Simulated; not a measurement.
# Hg8Y2, r2SCAN: a self-consistent calculation at fixed positions

Program: an electronic-structure code (development build), plane waves with its own PAW datasets. The cell is a known structure type with other elements put in, then strained and with its atoms displaced. It was generated, and needn't be a real material.

## Input

Lengths are in Å, energies in eV and positions fractional. Keys for the starting density, mixing and convergence are left out.

```yaml
crystal:
  lattice:
    - [0.036221, 5.140856, 0.085388]
    - [6.156, -2.528433, 0.028926]
    - [-1.734051, 2.410326, -8.54731]
  atoms:
    - { symbol: Hg, position: [0.355018, 0.28372, 0.465682] }
    - { symbol: Hg, position: [0.626224, 0.690831, 0.521173] }
    - { symbol: Hg, position: [0.131236, 0.278954, 0.963043] }
    - { symbol: Hg, position: [0.830814, 0.710179, 0.008256] }
    - { symbol: Hg, position: [0.099633, 0.959829, 0.731977] }
    - { symbol: Hg, position: [0.92972, 0.089934, 0.286698] }
    - { symbol: Hg, position: [0.489372, 0.150655, 0.094365] }
    - { symbol: Hg, position: [0.457929, 0.769275, 0.881484] }
    - { symbol: "Y", position: [0.218531, 0.606613, 0.280733] }
    - { symbol: "Y", position: [0.755515, 0.314205, 0.688013] }
kpoints:
  mp_grid: { grid: [4, 3, 2], shift: [0.5, 0.5, 0.0] }
magnetization:
  spin_polarized: false
scf:
  occupations: { method: fermi_dirac }
  lower_state_search: "off"
hamiltonian:
  pseudopotentials: { kind: paw }
  xc: r2scan
basis:
  ecutwfc: 500
```

## Result

- Free energy: -118342.1817 eV per cell, -11834.2182 eV per atom (its zero depends on the PAW datasets)
- Energy extrapolated to zero smearing: -118342.0915 eV per cell
- Valence electrons: 182
- k-points at the start of the run: 12
- Spin: not polarised

Electrons near each atom are the smooth valence density's integral over a sphere (radii in Å: Hg 1.40, Y 1.40). The spheres may overlap, only waves up to 11 Å⁻¹ are summed, and the values aren't ionic charges.

| Atom | Electrons |
|---|---|
| Hg 1 | 18.73 |
| Hg 2 | 18.67 |
| Hg 3 | 18.72 |
| Hg 4 | 18.63 |
| Hg 5 | 18.65 |
| Hg 6 | 18.60 |
| Hg 7 | 18.62 |
| Hg 8 | 18.66 |
| Y 9 | 8.63 |
| Y 10 | 8.61 |

Long-wave Fourier components of the smooth valence density, as its integral over the cell times exp(-iG·r), in electrons:

| h k l | d, Å | Re | Im |
|---|---|---|---|
| 0 0 1 | 8.566 | 17.4 | 3.87 |
| 0 1 0 | 6.035 | 16.5 | -5.50 |
| 0 1 -1 | 5.511 | 31.0 | 4.18 |
| 1 0 0 | 4.707 | -4.78 | -6.77 |
| 1 -1 1 | 4.608 | -9.52 | 2.14 |
| 0 1 1 | 4.506 | -11.8 | 5.60 |
| 1 -1 0 | 4.489 | 42.2 | 5.78 |
| 1 0 1 | 4.439 | 13.0 | -3.51 |
| 0 0 2 | 4.283 | 25.3 | 10.0 |
| 0 1 -2 | 3.903 | -20.0 | 6.91 |
| 1 0 -1 | 3.870 | 4.68 | -0.97 |
| 1 -1 2 | 3.732 | -5.90 | 4.62 |
| 1 -1 -1 | 3.548 | -24.4 | -1.88 |
| 1 0 2 | 3.458 | -14.2 | 11.1 |

This state isn't known to be the ground state.
